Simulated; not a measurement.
# Pd2H6Tm2, PBE: a self-consistent calculation at fixed positions

Program: an electronic-structure code (development build), plane waves with its own PAW datasets. The cell is a known structure type with other elements put in, at an estimated volume. It was generated, and needn't be a real material.

## Input

Lengths are in Å, energies in eV and positions fractional. Keys for the starting density, mixing and convergence are left out.

```yaml
crystal:
  lattice:
    - [3.67283725, 3.67283725, 0.0]
    - [0.0, 3.67283725, 3.67283725]
    - [3.67283725, 0.0, 3.67283725]
  atoms:
    - { symbol: Pd, position: [0.0, 0.0, 0.0], spin: 1.0 }
    - { symbol: Pd, position: [0.5, 0.5, 0.5], spin: 1.0 }
    - { symbol: H, position: [0.25, 0.75, 0.25] }
    - { symbol: H, position: [0.75, 0.25, 0.75] }
    - { symbol: H, position: [0.25, 0.25, 0.75] }
    - { symbol: H, position: [0.75, 0.75, 0.25] }
    - { symbol: H, position: [0.25, 0.75, 0.75] }
    - { symbol: H, position: [0.75, 0.25, 0.25] }
    - { symbol: Tm, position: [0.25, 0.25, 0.25], spin: 2.0 }
    - { symbol: Tm, position: [0.75, 0.75, 0.75], spin: 2.0 }
kpoints:
  mp_grid: { grid: [4, 4, 4], shift: [0.0, 0.0, 0.0] }
magnetization:
  spin_polarized: true
scf:
  occupations: { method: gaussian, width: 0.0494 }
hamiltonian:
  pseudopotentials: { kind: paw }
  xc: pbe
basis:
  ecutwfc: 420
```

## Result

- Free energy: -39868.9924 eV per cell, -3986.8992 eV per atom (its zero depends on the PAW datasets)
- Energy extrapolated to zero smearing: -39868.9841 eV per cell
- Valence electrons: 88
- k-points at the start of the run: 36 (the crystal's symmetry wasn't imposed)
- Spin: collinear
- Total spin moment of the cell: about 2.4 μB

Electrons near each atom are the smooth valence density's integral over a sphere (radii in Å: Pd 1.40, H 0.66, Tm 1.40). The spheres may overlap, only waves up to 11 Å⁻¹ are summed, and the values aren't ionic charges. The spin moments are the program's own, from other spheres that don't overlap.

| Atom | Electrons | Spin moment, μB |
|---|---|---|
| Pd 1 | 17.63 | -0.01 |
| Pd 2 | 17.63 | -0.01 |
| H 3 | 0.67 | 0.00 |
| H 4 | 0.67 | 0.00 |
| H 5 | 0.67 | 0.00 |
| H 6 | 0.67 | 0.00 |
| H 7 | 0.67 | 0.00 |
| H 8 | 0.67 | 0.00 |
| Tm 9 | 20.90 | 1.21 |
| Tm 10 | 20.90 | 1.21 |

Long-wave Fourier components of the smooth valence density, as its integral over the cell times exp(-iG·r), in electrons:

| h k l | d, Å | Re | Im |
|---|---|---|---|
| 0 1 1 | 3.673 | -6.69 | 0.00 |
| 1 0 1 | 3.673 | -6.70 | 0.00 |
| 1 1 0 | 3.673 | -6.69 | 0.00 |
| 1 2 1 | 2.597 | 48.1 | 0.00 |
| 2 1 1 | 2.597 | 48.1 | 0.00 |
| 0 1 -1 | 2.597 | 48.1 | 0.00 |
| 1 0 -1 | 2.597 | 48.1 | 0.00 |
| 1 1 2 | 2.597 | 48.1 | 0.00 |
| 1 -1 0 | 2.597 | 48.1 | 0.00 |
| 0 0 2 | 2.120 | -11.5 | 0.00 |
| 0 2 0 | 2.120 | -11.5 | 0.00 |
| 2 0 0 | 2.120 | -11.5 | 0.00 |
| 2 2 2 | 2.120 | -11.5 | 0.00 |
| 0 2 2 | 1.836 | 36.3 | 0.00 |

This state isn't known to be the ground state. An open f shell has many self-consistent states, and a run often ends in a higher one.
